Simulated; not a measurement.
# N2La2, r2SCAN: a self-consistent calculation at fixed positions

Program: an electronic-structure code (development build), plane waves with its own PAW datasets. The cell is disordered. It was generated, and needn't be a real material.

## Input

Lengths are in Å, energies in eV and positions fractional. Keys for the starting density, mixing and convergence are left out.

```yaml
crystal:
  lattice:
    - [3.809361, 0.327465, -1.05323]
    - [0.006975, 3.59985, -0.106799]
    - [0.530491, -0.267273, 4.997617]
  atoms:
    - { symbol: "N", position: [0.995492, 0.046464, 0.334462] }
    - { symbol: "N", position: [0.137101, 0.544894, 0.506269] }
    - { symbol: La, position: [0.591519, 0.572644, 0.205473] }
    - { symbol: La, position: [0.05119, 0.083102, 0.822657] }
kpoints:
  mp_grid: { grid: [5, 5, 4], shift: [0.0, 0.5, 0.0] }
magnetization:
  spin_polarized: false
scf:
  occupations: { method: fermi_dirac }
  lower_state_search: "off"
hamiltonian:
  pseudopotentials: { kind: paw }
  xc: r2scan
basis:
  ecutwfc: 500
```

## Result

- Free energy: -13298.6460 eV per cell, -3324.6615 eV per atom (its zero depends on the PAW datasets)
- Energy extrapolated to zero smearing: -13298.6031 eV per cell
- Valence electrons: 32
- k-points at the start of the run: 51
- Spin: not polarised

Electrons near each atom are the smooth valence density's integral over a sphere (radii in Å: N 1.02, La 1.40). The spheres may overlap, only waves up to 11 Å⁻¹ are summed, and the values aren't ionic charges.

| Atom | Electrons |
|---|---|
| N 1 | 4.75 |
| N 2 | 4.69 |
| La 3 | 8.49 |
| La 4 | 8.50 |

Long-wave Fourier components of the smooth valence density, as its integral over the cell times exp(-iG·r), in electrons:

| h k l | d, Å | Re | Im |
|---|---|---|---|
| 0 0 1 | 4.951 | -1.39 | -4.10 |
| 1 0 0 | 3.898 | 7.28 | -1.63 |
| 0 1 0 | 3.578 | -0.07 | -0.36 |
| 1 0 -1 | 3.333 | -7.50 | -1.95 |
| 0 1 -1 | 2.998 | -0.34 | -4.51 |
| 1 0 1 | 2.848 | 0.07 | 5.81 |
| 0 1 1 | 2.810 | 4.40 | 2.22 |
| 1 1 0 | 2.747 | 5.81 | -3.34 |
| 1 1 -1 | 2.591 | 2.32 | -1.70 |
| 1 -1 0 | 2.537 | 5.96 | 2.78 |
| 0 0 2 | 2.475 | -2.58 | 2.87 |
| 1 -1 -1 | 2.311 | 2.48 | 0.72 |
| 1 0 -2 | 2.260 | -0.29 | -6.95 |
| 1 1 1 | 2.249 | -0.28 | -5.10 |

This state isn't known to be the ground state.
